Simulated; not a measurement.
# Ba7F16, r2SCAN: a self-consistent calculation at fixed positions

Program: an electronic-structure code (development build), plane waves with its own PAW datasets. The cell is a crystal's, with a point defect. It was generated, and needn't be a real material.

## Input

Lengths are in Å, energies in eV and positions fractional. Keys for the starting density, mixing and convergence are left out.

```yaml
crystal:
  lattice:
    - [0.0, 6.23044231, 6.23044231]
    - [6.23044231, 0.0, 6.23044231]
    - [6.23044231, 6.23044231, 0.0]
  atoms:
    - { symbol: Ba, position: [0.0, 0.0, 0.5] }
    - { symbol: Ba, position: [0.0, 0.5, 0.0] }
    - { symbol: Ba, position: [0.0, 0.5, 0.5] }
    - { symbol: Ba, position: [0.5, 0.0, 0.0] }
    - { symbol: Ba, position: [0.5, 0.0, 0.5] }
    - { symbol: Ba, position: [0.5, 0.5, 0.0] }
    - { symbol: Ba, position: [0.5, 0.5, 0.5] }
    - { symbol: F, position: [0.131385509, 0.131385509, 0.131385509], spin: 0.125 }
    - { symbol: F, position: [0.131385509, 0.131385509, 0.605843474], spin: 0.125 }
    - { symbol: F, position: [0.131385509, 0.605843474, 0.131385509], spin: 0.125 }
    - { symbol: F, position: [0.125, 0.625, 0.625] }
    - { symbol: F, position: [0.605843474, 0.131385509, 0.131385509], spin: 0.125 }
    - { symbol: F, position: [0.625, 0.125, 0.625] }
    - { symbol: F, position: [0.625, 0.625, 0.125] }
    - { symbol: F, position: [0.625, 0.625, 0.625] }
    - { symbol: F, position: [0.375, 0.375, 0.375] }
    - { symbol: F, position: [0.375, 0.375, 0.875] }
    - { symbol: F, position: [0.375, 0.875, 0.375] }
    - { symbol: F, position: [0.394156526, 0.868614491, 0.868614491], spin: 0.125 }
    - { symbol: F, position: [0.875, 0.375, 0.375] }
    - { symbol: F, position: [0.868614491, 0.394156526, 0.868614491], spin: 0.125 }
    - { symbol: F, position: [0.868614491, 0.868614491, 0.394156526], spin: 0.125 }
    - { symbol: F, position: [0.868614491, 0.868614491, 0.868614491], spin: 0.125 }
kpoints:
  mp_grid: { grid: [3, 3, 3], shift: [0.0, 0.0, 0.0] }
magnetization:
  spin_polarized: true
scf:
  occupations: { method: gaussian, width: 0.01 }
hamiltonian:
  pseudopotentials: { kind: paw }
  xc: r2scan
basis:
  ecutwfc: 500
total_charge: -1
```

## Result

- Free energy: -54744.8852 eV per cell, -2380.2124 eV per atom (its zero depends on the PAW datasets)
- Energy extrapolated to zero smearing: -54744.8851 eV per cell
- Valence electrons: 183
- k-points at the start of the run: 4
- Spin: collinear
- Total spin moment of the cell: about 1.0 μB

Electrons near each atom are the smooth valence density's integral over a sphere (radii in Å: Ba 1.40, F 0.96). The spheres may overlap, only waves up to 11 Å⁻¹ are summed, and the values aren't ionic charges. The spin moments are the program's own, from other spheres that don't overlap.

| Atom | Electrons | Spin moment, μB |
|---|---|---|
| Ba 1 | 7.36 | 0.00 |
| Ba 2 | 7.36 | 0.00 |
| Ba 3 | 7.36 | 0.00 |
| Ba 4 | 7.36 | 0.00 |
| Ba 5 | 7.36 | 0.00 |
| Ba 6 | 7.36 | 0.00 |
| Ba 7 | 7.35 | 0.00 |
| F 8 | 6.68 | 0.12 |
| F 9 | 6.68 | 0.12 |
| F 10 | 6.68 | 0.12 |
| F 11 | 6.73 | 0.00 |
| F 12 | 6.68 | 0.12 |
| F 13 | 6.73 | 0.00 |
| F 14 | 6.73 | 0.00 |
| F 15 | 6.73 | 0.00 |
| F 16 | 6.73 | 0.00 |
| F 17 | 6.73 | 0.00 |
| F 18 | 6.73 | 0.00 |
| F 19 | 6.68 | 0.12 |
| F 20 | 6.73 | 0.00 |
| F 21 | 6.68 | 0.12 |
| F 22 | 6.68 | 0.12 |
| F 23 | 6.68 | 0.12 |

Long-wave Fourier components of the smooth valence density, as its integral over the cell times exp(-iG·r), in electrons:

| h k l | d, Å | Re | Im |
|---|---|---|---|
| 0 1 0 | 7.194 | -10.0 | 0.00 |
| 1 0 0 | 7.194 | -10.0 | 0.00 |
| 0 0 1 | 7.194 | -10.0 | 0.00 |
| 1 1 1 | 7.194 | -10.0 | 0.00 |
| 0 1 1 | 6.230 | -11.6 | 0.00 |
| 1 0 1 | 6.230 | -11.6 | 0.00 |
| 1 1 0 | 6.230 | -11.6 | 0.00 |
| 0 1 -1 | 4.406 | -5.34 | 0.00 |
| 1 0 -1 | 4.406 | -5.34 | 0.00 |
| 1 1 2 | 4.406 | -5.34 | 0.00 |
| 1 2 1 | 4.406 | -5.34 | 0.00 |
| 1 -1 0 | 4.406 | -5.34 | 0.00 |
| 2 1 1 | 4.406 | -5.34 | 0.00 |
| 1 1 -1 | 3.757 | -5.15 | 0.00 |

This state isn't known to be the ground state.
